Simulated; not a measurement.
# MoCl6K2, r2SCAN: a self-consistent calculation at fixed positions

Program: an electronic-structure code (development build), plane waves with its own PAW datasets. The cell is disordered. It was generated, and needn't be a real material.

## Input

Lengths are in Å, energies in eV and positions fractional. Keys for the starting density, mixing and convergence are left out.

```yaml
crystal:
  lattice:
    - [5.37323, 1.405642, -0.936708]
    - [-1.573534, 5.66113, -0.370514]
    - [0.794381, 0.24943, 7.265093]
  atoms:
    - { symbol: Mo, position: [0.462037, 0.046718, 0.049278] }
    - { symbol: Cl, position: [0.535698, 0.72384, 0.507942] }
    - { symbol: Cl, position: [0.001658, 0.265977, 0.055999] }
    - { symbol: Cl, position: [0.01694, 0.704898, 0.840757] }
    - { symbol: Cl, position: [0.512192, 0.527941, 0.155682] }
    - { symbol: Cl, position: [0.367376, 0.431953, 0.823019] }
    - { symbol: Cl, position: [0.317881, 0.325719, 0.427775] }
    - { symbol: K, position: [0.022024, 0.753315, 0.282631] }
    - { symbol: K, position: [0.830781, 0.237675, 0.627321] }
kpoints:
  mp_grid: { grid: [3, 3, 3], shift: [0.0, 0.5, 0.5] }
magnetization:
  spin_polarized: false
scf:
  occupations: { method: fermi_dirac }
  lower_state_search: "off"
hamiltonian:
  pseudopotentials: { kind: paw }
  xc: r2scan
basis:
  ecutwfc: 500
```

## Result

- Free energy: -14555.8062 eV per cell, -1617.3118 eV per atom (its zero depends on the PAW datasets)
- Energy extrapolated to zero smearing: -14555.6460 eV per cell
- Valence electrons: 74
- k-points at the start of the run: 14
- Spin: not polarised

Electrons near each atom are the smooth valence density's integral over a sphere (radii in Å: Mo 1.40, Cl 1.28, K 1.40). The spheres may overlap, only waves up to 11 Å⁻¹ are summed, and the values aren't ionic charges.

| Atom | Electrons |
|---|---|
| Mo 1 | 11.88 |
| Cl 2 | 6.14 |
| Cl 3 | 6.14 |
| Cl 4 | 6.13 |
| Cl 5 | 6.11 |
| Cl 6 | 6.09 |
| Cl 7 | 6.15 |
| K 8 | 7.82 |
| K 9 | 7.81 |

Long-wave Fourier components of the smooth valence density, as its integral over the cell times exp(-iG·r), in electrons:

| h k l | d, Å | Re | Im |
|---|---|---|---|
| 0 0 1 | 7.290 | 8.16 | -4.59 |
| 0 1 0 | 5.877 | -5.30 | -4.32 |
| 1 0 0 | 5.624 | -6.27 | -5.83 |
| 0 1 -1 | 4.713 | 1.10 | -0.45 |
| 1 0 -1 | 4.573 | 1.28 | -8.21 |
| 0 1 1 | 4.449 | 10.3 | -5.95 |
| 1 0 1 | 4.342 | -6.27 | -1.50 |
| 1 -1 0 | 4.079 | -0.60 | -0.41 |
| 1 1 0 | 4.048 | -1.62 | 6.25 |
| 1 1 -1 | 3.664 | -6.97 | -2.30 |
| 0 0 2 | 3.645 | 6.12 | -5.12 |
| 1 -1 1 | 3.563 | -11.9 | -10.2 |
| 1 -1 -1 | 3.556 | -0.75 | -3.29 |
| 1 1 1 | 3.426 | -7.54 | 5.63 |

This state isn't known to be the ground state.
